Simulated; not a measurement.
# Ga6Cd6, r2SCAN: a self-consistent calculation at fixed positions

Program: an electronic-structure code (development build), plane waves with its own PAW datasets. The cell is a slab in vacuum. It was generated, and needn't be a real material.

## Input

Lengths are in Å, energies in eV and positions fractional. Keys for the starting density, mixing and convergence are left out.

```yaml
crystal:
  lattice:
    - [2.970768, 0.0, 0.0]
    - [0.003328, 2.976238, 0.0]
    - [0.0, 0.0, 41.99613225]
  atoms:
    - { symbol: Ga, position: [0.071875, 0.515168, 0.30474478] }
    - { symbol: Ga, position: [0.023942, 0.425636, 0.52083294] }
    - { symbol: Ga, position: [0.091071, 0.461568, 0.73723949] }
    - { symbol: Ga, position: [0.540098, 0.999748, 0.25276015] }
    - { symbol: Ga, position: [0.532563, 0.957143, 0.4751271] }
    - { symbol: Ga, position: [0.478183, 0.092052, 0.68480251] }
    - { symbol: Cd, position: [0.066118, 0.439503, 0.20239959] }
    - { symbol: Cd, position: [0.958455, 0.527093, 0.41328525] }
    - { symbol: Cd, position: [0.034273, 0.594774, 0.63368772] }
    - { symbol: Cd, position: [0.552693, 0.947984, 0.35877095] }
    - { symbol: Cd, position: [0.45673, 0.982499, 0.58078096] }
    - { symbol: Cd, position: [0.521066, 0.070964, 0.79760041] }
kpoints:
  mp_grid: { grid: [6, 6, 1], shift: [0.5, 0.5, 0.0] }
magnetization:
  spin_polarized: false
scf:
  occupations: { method: cold, width: 0.0121 }
  lower_state_search: "off"
hamiltonian:
  pseudopotentials: { kind: paw }
  xc: r2scan
efield:
  axis: 3
  dipole_correction: true
basis:
  ecutwfc: 500
```

## Result

- Free energy: -72348.2784 eV per cell, -6029.0232 eV per atom (its zero depends on the PAW datasets)
- Energy extrapolated to zero smearing: -72348.2781 eV per cell
- Valence electrons: 198
- k-points at the start of the run: 18
- Spin: not polarised

Electrons near each atom are the smooth valence density's integral over a sphere (radii in Å: Ga 1.40, Cd 1.40). The spheres may overlap, only waves up to 11 Å⁻¹ are summed, and the values aren't ionic charges.

| Atom | Electrons |
|---|---|
| Ga 1 | 11.82 |
| Ga 2 | 11.84 |
| Ga 3 | 11.82 |
| Ga 4 | 11.86 |
| Ga 5 | 11.83 |
| Ga 6 | 11.90 |
| Cd 7 | 18.73 |
| Cd 8 | 18.75 |
| Cd 9 | 18.82 |
| Cd 10 | 18.79 |
| Cd 11 | 18.78 |
| Cd 12 | 18.67 |

Long-wave Fourier components of the smooth valence density, as its integral over the cell times exp(-iG·r), in electrons:

| h k l | d, Å | Re | Im |
|---|---|---|---|
| 0 0 1 | 41.996 | -85.1 | -1.94 |
| 0 0 2 | 20.998 | -38.9 | -1.77 |
| 0 0 3 | 13.999 | 6.46 | 4.11 |
| 0 0 4 | 10.499 | 5.03 | -0.58 |
| 0 0 5 | 8.399 | 37.4 | -1.13 |
| 0 0 6 | 6.999 | -3.94 | -1.86 |
| 0 0 7 | 5.999 | -28.7 | 1.40 |
| 0 0 8 | 5.250 | -6.49 | 3.10 |
| 0 0 9 | 4.666 | 1.42 | -2.39 |
| 0 0 10 | 4.200 | 27.5 | -2.10 |
| 0 0 11 | 3.818 | 1.56 | -0.15 |
| 0 0 12 | 3.500 | -5.78 | 5.82 |
| 0 0 13 | 3.231 | -36.5 | -3.54 |
| 0 0 14 | 3.000 | 19.2 | -0.65 |

This state isn't known to be the ground state.
